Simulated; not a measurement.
# S4In4, r2SCAN: a self-consistent calculation at fixed positions

Program: an electronic-structure code (development build), plane waves with its own PAW datasets. The cell is a known structure type with other elements put in, at an estimated volume. It was generated, and needn't be a real material.

## Input

Lengths are in Å, energies in eV and positions fractional. Keys for the starting density, mixing and convergence are left out.

```yaml
crystal:
  lattice:
    - [11.318968, 0.0, 0.0]
    - [0.0, 3.937502, 0.0]
    - [0.0, 0.0, 4.64271]
  atoms:
    - { symbol: S, position: [0.8495, 0.25, 0.5023] }
    - { symbol: S, position: [0.6505, 0.75, 0.0023] }
    - { symbol: S, position: [0.3495, 0.25, 0.9977] }
    - { symbol: S, position: [0.1505, 0.75, 0.4977] }
    - { symbol: In, position: [0.1221, 0.25, 0.1277] }
    - { symbol: In, position: [0.3779, 0.75, 0.6277] }
    - { symbol: In, position: [0.6221, 0.25, 0.3723] }
    - { symbol: In, position: [0.8779, 0.75, 0.8723] }
kpoints:
  mp_grid: { grid: [2, 5, 4], shift: [0.5, 0.5, 0.5] }
magnetization:
  spin_polarized: false
scf:
  occupations: { method: fermi_dirac, width: 0.0349 }
  lower_state_search: "off"
hamiltonian:
  pseudopotentials: { kind: paw }
  xc: r2scan
basis:
  ecutwfc: 500
```

## Result

- Free energy: -26073.7644 eV per cell, -3259.2205 eV per atom (its zero depends on the PAW datasets)
- Energy extrapolated to zero smearing: -26073.7559 eV per cell
- Valence electrons: 76
- k-points at the start of the run: 6
- Spin: not polarised

Electrons near each atom are the smooth valence density's integral over a sphere (radii in Å: S 1.32, In 1.40). The spheres may overlap, only waves up to 11 Å⁻¹ are summed, and the values aren't ionic charges.

| Atom | Electrons |
|---|---|
| S 1 | 5.26 |
| S 2 | 5.26 |
| S 3 | 5.26 |
| S 4 | 5.26 |
| In 5 | 11.27 |
| In 6 | 11.27 |
| In 7 | 11.27 |
| In 8 | 11.27 |

Long-wave Fourier components of the smooth valence density, as the integral over the cell of the density times exp(-iG·r), in electrons:

| h k l | d, Å | Re | Im |
|---|---|---|---|
| 2 0 0 | 5.660 | -4.39 | 0.00 |
| 1 0 1 | 4.295 | 9.70 | 0.00 |
| 1 0 -1 | 4.295 | 9.70 | 0.00 |
| 2 0 1 | 3.590 | -24.9 | 0.00 |
| 2 0 -1 | 3.590 | 24.9 | 0.00 |
| 2 1 0 | 3.232 | -20.6 | 0.00 |
| 2 -1 0 | 3.232 | 20.6 | 0.00 |
| 0 1 1 | 3.003 | -21.4 | 0.00 |
| 0 1 -1 | 3.003 | 21.4 | 0.00 |
| 3 0 1 | 2.928 | -3.84 | 0.00 |
| 3 0 -1 | 2.928 | -3.84 | 0.00 |
| 1 1 1 | 2.902 | -22.2 | 0.00 |
| 1 1 -1 | 2.902 | -22.2 | 0.00 |
| 1 -1 1 | 2.902 | 22.2 | 0.00 |

This state isn't known to be the ground state.
